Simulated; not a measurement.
# ISr2Ti, PBE: a self-consistent calculation at fixed positions

Program: an electronic-structure code (development build), plane waves with its own PAW datasets. The cell is a known structure type with other elements put in, then strained and with its atoms displaced. It was generated, and needn't be a real material.

## Input

Lengths are in Å, energies in eV and positions fractional. Keys for the starting density, mixing and convergence are left out.

```yaml
crystal:
  lattice:
    - [4.024152, 0.006585, -0.002911]
    - [-2.006373, 3.477832, 0.001457]
    - [-0.009388, -2.320744, 7.722524]
  atoms:
    - { symbol: I, position: [0.034186, 0.004019, 0.003557] }
    - { symbol: Sr, position: [0.325661, 0.517165, 0.739991] }
    - { symbol: Sr, position: [0.751956, 0.493812, 0.29847] }
    - { symbol: Ti, position: [0.490612, 0.965635, 0.514707] }
kpoints:
  mp_grid: { grid: [5, 5, 3], shift: [0.0, 0.5, 0.5] }
magnetization:
  spin_polarized: false
scf:
  occupations: { method: fermi_dirac }
  lower_state_search: "off"
hamiltonian:
  pseudopotentials: { kind: paw }
  xc: pbe
basis:
  ecutwfc: 420
```

## Result

- Free energy: -17098.9919 eV per cell, -4274.7480 eV per atom (its zero depends on the PAW datasets)
- Energy extrapolated to zero smearing: -17098.9026 eV per cell
- Valence electrons: 49
- k-points at the start of the run: 38
- Spin: not polarised

Electrons near each atom are the smooth valence density's integral over a sphere (radii in Å: I 1.40, Sr 1.40, Ti 1.40). The spheres may overlap, only waves up to 11 Å⁻¹ are summed, and the values aren't ionic charges.

| Atom | Electrons |
|---|---|
| I 1 | 15.25 |
| Sr 2 | 8.29 |
| Sr 3 | 8.26 |
| Ti 4 | 10.89 |

Long-wave Fourier components of the smooth valence density, as its integral over the cell times exp(-iG·r), in electrons:

| h k l | d, Å | Re | Im |
|---|---|---|---|
| 0 0 1 | 7.723 | 1.33 | 1.07 |
| 0 0 2 | 3.861 | 9.84 | 0.54 |
| 1 0 0 | 3.449 | 0.63 | -2.32 |
| 0 1 -1 | 3.442 | 6.38 | -2.22 |
| 1 -1 0 | 3.441 | 4.83 | -1.20 |
| 1 0 -1 | 3.342 | 9.20 | 0.23 |
| 0 1 0 | 3.334 | 8.36 | 1.76 |
| 1 -1 1 | 3.331 | 8.58 | -0.89 |
| 1 0 1 | 2.987 | 25.5 | -5.83 |
| 1 -1 -1 | 2.984 | 25.7 | -2.91 |
| 0 1 -2 | 2.984 | 24.8 | 4.69 |
| 1 0 -2 | 2.789 | 7.39 | -3.23 |
| 0 1 1 | 2.783 | 3.51 | -1.41 |
| 1 -1 2 | 2.780 | 4.27 | -0.63 |

This state isn't known to be the ground state.
